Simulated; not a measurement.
# Ba3O8P2, r2SCAN: a self-consistent calculation at fixed positions

Program: an electronic-structure code (development build), plane waves with its own PAW datasets. The cell is strained, with displaced atoms. It was generated, and needn't be a real material.

## Input

Lengths are in Å, energies in eV and positions fractional. Keys for the starting density, mixing and convergence are left out.

```yaml
crystal:
  lattice:
    - [2.033179, -5.179174, -0.084825]
    - [2.013861, -2.280697, -4.669162]
    - [5.759775, 5.211045, 0.136618]
  atoms:
    - { symbol: Ba, position: [0.427369, 0.775498, 0.628766] }
    - { symbol: Ba, position: [0.584078, 0.207504, 0.375124] }
    - { symbol: O, position: [0.679345, 0.6661, 0.009719] }
    - { symbol: O, position: [0.325248, 0.343951, 0.989186] }
    - { symbol: Ba, position: [0.003835, 0.00181, 0.014249] }
    - { symbol: O, position: [0.999532, 0.26023, 0.31057] }
    - { symbol: O, position: [0.020097, 0.716314, 0.310512] }
    - { symbol: O, position: [0.576499, 0.707035, 0.319592] }
    - { symbol: O, position: [0.968245, 0.718304, 0.68347] }
    - { symbol: O, position: [0.433635, 0.287123, 0.690239] }
    - { symbol: O, position: [0.95538, 0.298351, 0.689562] }
    - { symbol: P, position: [0.807639, 0.58699, 0.236645] }
    - { symbol: P, position: [0.148057, 0.423049, 0.760661] }
kpoints:
  mp_grid: { grid: [4, 4, 3], shift: [0.5, 0.0, 0.0] }
magnetization:
  spin_polarized: false
scf:
  occupations: { method: fermi_dirac }
  lower_state_search: "off"
hamiltonian:
  pseudopotentials: { kind: paw }
  xc: r2scan
basis:
  ecutwfc: 500
```

## Result

- Free energy: -23978.7307 eV per cell, -1844.5177 eV per atom (its zero depends on the PAW datasets)
- Energy extrapolated to zero smearing: -23978.7307 eV per cell
- Valence electrons: 88
- k-points at the start of the run: 24
- Spin: not polarised

Electrons near each atom are the smooth valence density's integral over a sphere (radii in Å: Ba 1.40, O 0.95, P 1.39). The spheres may overlap, only waves up to 11 Å⁻¹ are summed, and the values aren't ionic charges.

| Atom | Electrons |
|---|---|
| Ba 1 | 7.40 |
| Ba 2 | 7.39 |
| O 3 | 5.81 |
| O 4 | 5.80 |
| Ba 5 | 7.33 |
| O 6 | 5.95 |
| O 7 | 5.86 |
| O 8 | 6.01 |
| O 9 | 6.10 |
| O 10 | 5.83 |
| O 11 | 5.97 |
| P 12 | 9.43 |
| P 13 | 9.89 |

Long-wave Fourier components of the smooth valence density, as the integral over the cell of the density times exp(-iG·r), in electrons:

| h k l | d, Å | Re | Im |
|---|---|---|---|
| 0 0 1 | 7.109 | -4.37 | -0.43 |
| 1 1 0 | 4.735 | -6.49 | -0.73 |
| 0 1 0 | 4.638 | -9.22 | 0.34 |
| 1 0 -1 | 4.617 | -6.52 | -0.55 |
| 1 1 -1 | 4.437 | 4.37 | 1.98 |
| 1 0 0 | 4.333 | 4.91 | 2.81 |
| 0 1 1 | 4.314 | 5.30 | -2.30 |
| 1 1 1 | 3.581 | -5.98 | -1.46 |
| 0 1 -1 | 3.562 | -5.00 | 1.43 |
| 0 0 2 | 3.554 | -10.9 | -0.66 |
| 1 0 -2 | 3.533 | -5.91 | -0.45 |
| 1 1 -2 | 3.218 | 6.79 | 0.59 |
| 1 0 1 | 3.175 | 7.82 | -1.69 |
| 0 1 2 | 3.154 | 8.12 | 0.76 |

This state isn't known to be the ground state.
